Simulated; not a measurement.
# Tb4Tl2, PBE: a self-consistent calculation at fixed positions

Program: an electronic-structure code (development build), plane waves with its own PAW datasets. The cell is disordered. It was generated, and needn't be a real material.

## Input

Lengths are in Å, energies in eV and positions fractional. Keys for the starting density, mixing and convergence are left out.

```yaml
crystal:
  lattice:
    - [6.198564, -1.858636, -0.003145]
    - [0.058481, 6.275436, -0.152955]
    - [-0.772699, 0.458724, 4.425631]
  atoms:
    - { symbol: Tb, position: [0.45372, 0.458586, 0.160177] }
    - { symbol: Tb, position: [0.047009, 0.618681, 0.753748] }
    - { symbol: Tl, position: [0.852644, 0.323893, 0.223486] }
    - { symbol: Tl, position: [0.856136, 0.842581, 0.159783] }
    - { symbol: Tb, position: [0.16541, 0.145248, 0.629234] }
    - { symbol: Tb, position: [0.510464, 0.919707, 0.456549] }
kpoints:
  mp_grid: { grid: [3, 3, 4], shift: [0.0, 0.0, 0.0] }
magnetization:
  spin_polarized: false
scf:
  occupations: { method: fermi_dirac }
  lower_state_search: "off"
hamiltonian:
  pseudopotentials: { kind: paw }
  xc: pbe
basis:
  ecutwfc: 420
```

## Result

- Free energy: -62642.2743 eV per cell, -10440.3790 eV per atom (its zero depends on the PAW datasets)
- Energy extrapolated to zero smearing: -62640.7220 eV per cell
- Valence electrons: 102
- k-points at the start of the run: 19
- Spin: not polarised

Electrons near each atom are the smooth valence density's integral over a sphere (radii in Å: Tb 1.40, Tl 1.40). The spheres may overlap, only waves up to 11 Å⁻¹ are summed, and the values aren't ionic charges.

| Atom | Electrons |
|---|---|
| Tb 1 | 17.00 |
| Tb 2 | 16.99 |
| Tl 3 | 11.55 |
| Tl 4 | 11.52 |
| Tb 5 | 17.04 |
| Tb 6 | 16.90 |

Long-wave Fourier components of the smooth valence density, as its integral over the cell times exp(-iG·r), in electrons:

| h k l | d, Å | Re | Im |
|---|---|---|---|
| 1 0 0 | 6.114 | 5.32 | -5.21 |
| 0 1 0 | 6.028 | -2.41 | 1.23 |
| 1 -1 0 | 5.022 | 4.00 | 1.09 |
| 0 0 1 | 4.429 | -9.34 | -8.45 |
| 1 0 -1 | 3.940 | -16.9 | -13.4 |
| 1 1 0 | 3.810 | -11.5 | 0.91 |
| 1 -1 -1 | 3.638 | 1.42 | 3.66 |
| 0 1 1 | 3.610 | -25.9 | 5.53 |
| 0 1 -1 | 3.530 | -17.7 | -1.65 |
| 1 0 1 | 3.315 | 24.5 | 30.4 |
| 2 -1 0 | 3.082 | -9.07 | -23.2 |
| 1 -1 1 | 3.076 | 19.3 | -13.8 |
| 2 0 0 | 3.057 | 22.0 | 1.48 |
| 1 -2 0 | 3.049 | 0.88 | 19.2 |

This state isn't known to be the ground state.
